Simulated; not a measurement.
# Na3F3O3Mo, PBE: a self-consistent calculation at fixed positions

Program: an electronic-structure code (development build), plane waves with its own PAW datasets. The cell is strained, with displaced atoms. It was generated, and needn't be a real material.

## Input

Lengths are in Å, energies in eV and positions fractional. Keys for the starting density, mixing and convergence are left out.

```yaml
crystal:
  lattice:
    - [0.07709, -3.174385, 4.68381]
    - [2.592845, -1.631516, -4.592498]
    - [5.735692, -0.002168, 0.095827]
  atoms:
    - { symbol: Na, position: [0.234945, 0.462913, 0.291592] }
    - { symbol: F, position: [0.825991, 0.966432, 0.660081] }
    - { symbol: F, position: [0.344645, 0.164785, 0.694556] }
    - { symbol: F, position: [0.123345, 0.474646, 0.695651] }
    - { symbol: O, position: [0.277364, 0.180648, 0.15111] }
    - { symbol: O, position: [0.69844, 0.979478, 0.127511] }
    - { symbol: O, position: [0.90588, 0.572455, 0.187275] }
    - { symbol: Mo, position: [0.983222, 0.993252, 0.969226] }
    - { symbol: Na, position: [0.738729, 0.445138, 0.820907] }
    - { symbol: Na, position: [0.513045, 0.006033, 0.493] }
kpoints:
  mp_grid: { grid: [4, 5, 4], shift: [0.5, 0.5, 0.5] }
magnetization:
  spin_polarized: false
scf:
  occupations: { method: fermi_dirac }
  lower_state_search: "off"
hamiltonian:
  pseudopotentials: { kind: paw }
  xc: pbe
basis:
  ecutwfc: 420
```

## Result

- Free energy: -13549.4580 eV per cell, -1354.9458 eV per atom (its zero depends on the PAW datasets)
- Energy extrapolated to zero smearing: -13549.4580 eV per cell
- Valence electrons: 80
- k-points at the start of the run: 40
- Spin: not polarised

Electrons near each atom are the smooth valence density's integral over a sphere (radii in Å: Na 1.40, F 0.96, O 0.95, Mo 1.40). The spheres may overlap, only waves up to 11 Å⁻¹ are summed, and the values aren't ionic charges.

| Atom | Electrons |
|---|---|
| Na 1 | 8.51 |
| F 2 | 6.75 |
| F 3 | 6.75 |
| F 4 | 6.76 |
| O 5 | 5.56 |
| O 6 | 5.72 |
| O 7 | 5.65 |
| Mo 8 | 13.50 |
| Na 9 | 8.47 |
| Na 10 | 8.55 |

Long-wave Fourier components of the smooth valence density, as its integral over the cell times exp(-iG·r), in electrons:

| h k l | d, Å | Re | Im |
|---|---|---|---|
| 0 0 1 | 4.792 | 5.17 | 5.17 |
| 1 -1 0 | 4.651 | 5.29 | 2.96 |
| 1 0 0 | 4.548 | 8.40 | 0.32 |
| 0 1 1 | 4.490 | 6.12 | 3.44 |
| 1 0 1 | 4.075 | 6.74 | 9.46 |
| 1 -1 -1 | 3.970 | 7.50 | -8.16 |
| 0 1 0 | 3.951 | 8.31 | -10.9 |
| 1 -1 1 | 2.935 | 18.3 | -5.42 |
| 0 1 2 | 2.860 | 22.4 | -4.88 |
| 1 0 -1 | 2.845 | 18.4 | 4.55 |
| 2 -1 0 | 2.828 | 13.1 | 0.26 |
| 1 -2 -1 | 2.758 | 12.4 | -5.14 |
| 1 1 1 | 2.748 | 16.7 | 0.74 |
| 1 0 2 | 2.506 | -5.53 | 4.81 |

This state isn't known to be the ground state.
